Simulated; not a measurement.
# Yb2S4Rb2, PBE +U: a self-consistent calculation at fixed positions

Program: an electronic-structure code (development build), plane waves with its own PAW datasets. The cell is strained, with displaced atoms. It was generated, and needn't be a real material.

## Input

Lengths are in Å, energies in eV and positions fractional. Keys for the starting density, mixing and convergence are left out.

```yaml
crystal:
  lattice:
    - [6.06622, 3.535397, 0.044421]
    - [-1.912974, 3.346431, -0.06608]
    - [2.126902, 1.094216, 7.621292]
  atoms:
    - { symbol: Yb, position: [0.996891, 0.512044, 0.493207] }
    - { symbol: Yb, position: [0.50662, 0.974275, 0.488551] }
    - { symbol: S, position: [0.284299, 0.488182, 0.692326] }
    - { symbol: S, position: [0.761047, 0.996868, 0.694417] }
    - { symbol: S, position: [0.228853, 0.000527, 0.30671] }
    - { symbol: S, position: [0.736715, 0.503664, 0.310374] }
    - { symbol: Rb, position: [0.997582, 6.8e-05, 0.007299] }
    - { symbol: Rb, position: [0.493068, 0.48102, 0.008248] }
kpoints:
  mp_grid: { grid: [3, 5, 3], shift: [0.5, 0.0, 0.5] }
magnetization:
  spin_polarized: true
scf:
  occupations: { method: fermi_dirac }
hamiltonian:
  pseudopotentials: { kind: paw }
  xc: pbe
  hubbard:
    projectors: all-electron-ortho-atomic
    sites: [{ species: Yb, l: f, u: 6.0, j: 0.48 }]
basis:
  ecutwfc: 420
```

## Result

- Free energy: -37743.7607 eV per cell, -4717.9701 eV per atom (its zero depends on the PAW datasets)
- Energy extrapolated to zero smearing: -37743.7229 eV per cell
- Valence electrons: 90
- k-points at the start of the run: 23
- Spin: collinear
- Total spin moment of the cell: about 0.0 μB

Electrons near each atom are the smooth valence density's integral over a sphere (radii in Å: Yb 1.40, S 1.32, Rb 1.40). The spheres may overlap, only waves up to 11 Å⁻¹ are summed, and the values aren't ionic charges. The spin moments are the program's own, from other spheres that don't overlap.

| Atom | Electrons | Spin moment, μB |
|---|---|---|
| Yb 1 | 21.93 | -0.82 |
| Yb 2 | 21.96 | 0.85 |
| S 3 | 5.37 | 0.02 |
| S 4 | 5.38 | -0.02 |
| S 5 | 5.43 | -0.01 |
| S 6 | 5.48 | 0.01 |
| Rb 7 | 7.49 | 0.00 |
| Rb 8 | 7.50 | 0.00 |

Long-wave Fourier components of the smooth valence density, as the integral over the cell of the density times exp(-iG·r), in electrons:

| h k l | d, Å | Re | Im |
|---|---|---|---|
| 0 0 1 | 7.603 | -36.6 | -3.19 |
| 1 0 0 | 6.686 | -0.48 | 1.23 |
| 1 0 1 | 6.013 | 0.07 | -1.86 |
| 1 0 -1 | 4.398 | 0.17 | -1.26 |
| 0 1 0 | 3.853 | -0.14 | 3.61 |
| 1 0 2 | 3.848 | 0.07 | 0.43 |
| 0 0 2 | 3.801 | 35.8 | 3.29 |
| 0 1 -1 | 3.484 | -0.11 | -4.26 |
| 2 0 1 | 3.476 | -23.7 | -1.12 |
| 0 1 1 | 3.391 | 0.81 | -5.12 |
| 1 1 0 | 3.365 | -23.7 | -0.29 |
| 2 0 0 | 3.343 | 31.6 | 0.21 |
| 1 -1 0 | 3.312 | -22.5 | 1.42 |
| 1 -1 1 | 3.259 | 30.9 | -0.13 |

This state isn't known to be the ground state.
